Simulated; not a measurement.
# TbCe2Rb, r2SCAN: a self-consistent calculation at fixed positions

Program: an electronic-structure code (development build), plane waves with its own PAW datasets. The cell is a known structure type with other elements put in, at an estimated volume. It was generated, and needn't be a real material.

## Input

Lengths are in Å, energies in eV and positions fractional. Keys for the starting density, mixing and convergence are left out.

```yaml
crystal:
  lattice:
    - [2.191808, 3.796319, 0.0]
    - [-2.191808, 3.796319, 0.0]
    - [-2.191808, 1.265436, 8.192065]
  atoms:
    - { symbol: Tb, position: [0.5, 0.0, 0.5] }
    - { symbol: Ce, position: [0.2315, 0.537, 0.6945] }
    - { symbol: Ce, position: [0.7685, 0.463, 0.3055] }
    - { symbol: Rb, position: [0.0, 0.0, 0.0] }
kpoints:
  mp_grid: { grid: [5, 5, 3], shift: [0.0, 0.0, 0.5] }
magnetization:
  spin_polarized: false
scf:
  occupations: { method: fermi_dirac }
hamiltonian:
  pseudopotentials: { kind: paw }
  xc: r2scan
basis:
  ecutwfc: 500
```

## Result

- Free energy: -26404.7765 eV per cell, -6601.1941 eV per atom (its zero depends on the PAW datasets)
- Energy extrapolated to zero smearing: -26404.4860 eV per cell
- Valence electrons: 52
- k-points at the start of the run: 24
- Spin: not polarised

Electrons near each atom are the smooth valence density's integral over a sphere (radii in Å: Tb 1.40, Ce 1.40, Rb 1.40). The spheres may overlap, only waves up to 11 Å⁻¹ are summed, and the values aren't ionic charges.

| Atom | Electrons |
|---|---|
| Tb 1 | 17.21 |
| Ce 2 | 9.44 |
| Ce 3 | 9.44 |
| Rb 4 | 7.54 |

Long-wave Fourier components of the smooth valence density, as its integral over the cell times exp(-iG·r), in electrons:

| h k l | d, Å | Re | Im |
|---|---|---|---|
| 0 0 1 | 8.192 | -16.9 | 0.00 |
| 0 0 2 | 4.096 | 9.29 | 0.00 |
| 1 0 0 | 3.752 | -6.82 | 0.00 |
| 1 1 0 | 3.752 | -6.82 | 0.00 |
| 0 1 1 | 3.752 | -6.83 | 0.00 |
| 1 0 -1 | 3.627 | 6.73 | 0.00 |
| 1 1 1 | 3.627 | 6.73 | 0.00 |
| 0 1 0 | 3.627 | 6.75 | 0.00 |
| 1 0 1 | 3.230 | 25.5 | 0.00 |
| 1 1 -1 | 3.230 | 25.5 | 0.00 |
| 0 1 2 | 3.230 | 25.5 | 0.00 |
| 1 0 -2 | 3.005 | -2.28 | 0.00 |
| 1 1 2 | 3.005 | -2.28 | 0.00 |
| 0 1 -1 | 3.005 | -2.29 | 0.00 |

This state isn't known to be the ground state.
